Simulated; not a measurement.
# O2Cu2Cs2, r2SCAN: a self-consistent calculation at fixed positions

Program: an electronic-structure code (development build), plane waves with its own PAW datasets. The cell is strained, with displaced atoms. It was generated, and needn't be a real material. It carries a charge of +1 e.

## Input

Lengths are in Å, energies in eV and positions fractional. Keys for the starting density, mixing and convergence are left out.

```yaml
crystal:
  lattice:
    - [5.856425, -0.031777, -0.0425]
    - [2.955788, -5.157621, -0.044448]
    - [0.036643, -0.023048, -5.134691]
  atoms:
    - { symbol: O, position: [0.86761, 0.26072, 0.768885] }
    - { symbol: O, position: [0.122791, 0.74307, 0.2547] }
    - { symbol: Cu, position: [0.020932, 0.008707, 0.031638] }
    - { symbol: Cu, position: [0.018776, 0.975485, 0.505701] }
    - { symbol: Cs, position: [0.37557, 0.329962, 0.722893] }
    - { symbol: Cs, position: [0.668842, 0.639573, 0.267356] }
kpoints:
  mp_grid: { grid: [4, 4, 4], shift: [0.5, 0.0, 0.0] }
magnetization:
  spin_polarized: false
scf:
  occupations: { method: gaussian, width: 0.0191 }
  lower_state_search: "off"
hamiltonian:
  pseudopotentials: { kind: paw }
  xc: r2scan
total_charge: 1
basis:
  ecutwfc: 500
```

## Result

- Free energy: -25777.9145 eV per cell, -4296.3191 eV per atom (its zero depends on the PAW datasets)
- Energy extrapolated to zero smearing: -25777.9139 eV per cell
- Valence electrons: 67
- k-points at the start of the run: 32
- Spin: not polarised

Electrons near each atom are the smooth valence density's integral over a sphere (radii in Å: O 0.95, Cu 1.40, Cs 1.40). The spheres may overlap, only waves up to 11 Å⁻¹ are summed, and the values aren't ionic charges.

| Atom | Electrons |
|---|---|
| O 1 | 5.56 |
| O 2 | 5.66 |
| Cu 3 | 19.04 |
| Cu 4 | 18.89 |
| Cs 5 | 6.67 |
| Cs 6 | 6.65 |

Long-wave Fourier components of the smooth valence density, as the integral over the cell of the density times exp(-iG·r), in electrons:

| h k l | d, Å | Re | Im |
|---|---|---|---|
| 0 1 0 | 5.141 | 26.5 | 1.01 |
| 0 0 1 | 5.134 | -1.49 | -2.84 |
| 1 1 0 | 5.112 | 37.6 | -2.27 |
| 1 0 0 | 5.065 | 34.5 | -3.01 |
| 1 1 1 | 3.654 | -0.96 | -6.21 |
| 0 1 1 | 3.649 | 17.0 | -5.69 |
| 1 0 1 | 3.620 | -0.39 | -3.14 |
| 0 1 -1 | 3.617 | -16.0 | -1.69 |
| 1 1 -1 | 3.592 | 1.04 | -2.13 |
| 1 0 -1 | 3.591 | 1.78 | 4.07 |
| 1 2 0 | 2.972 | 26.9 | -0.47 |
| 1 -1 0 | 2.944 | 27.0 | -6.55 |
| 2 1 0 | 2.928 | 41.9 | -6.19 |
| 1 2 1 | 2.589 | 4.07 | -8.09 |

This state isn't known to be the ground state.
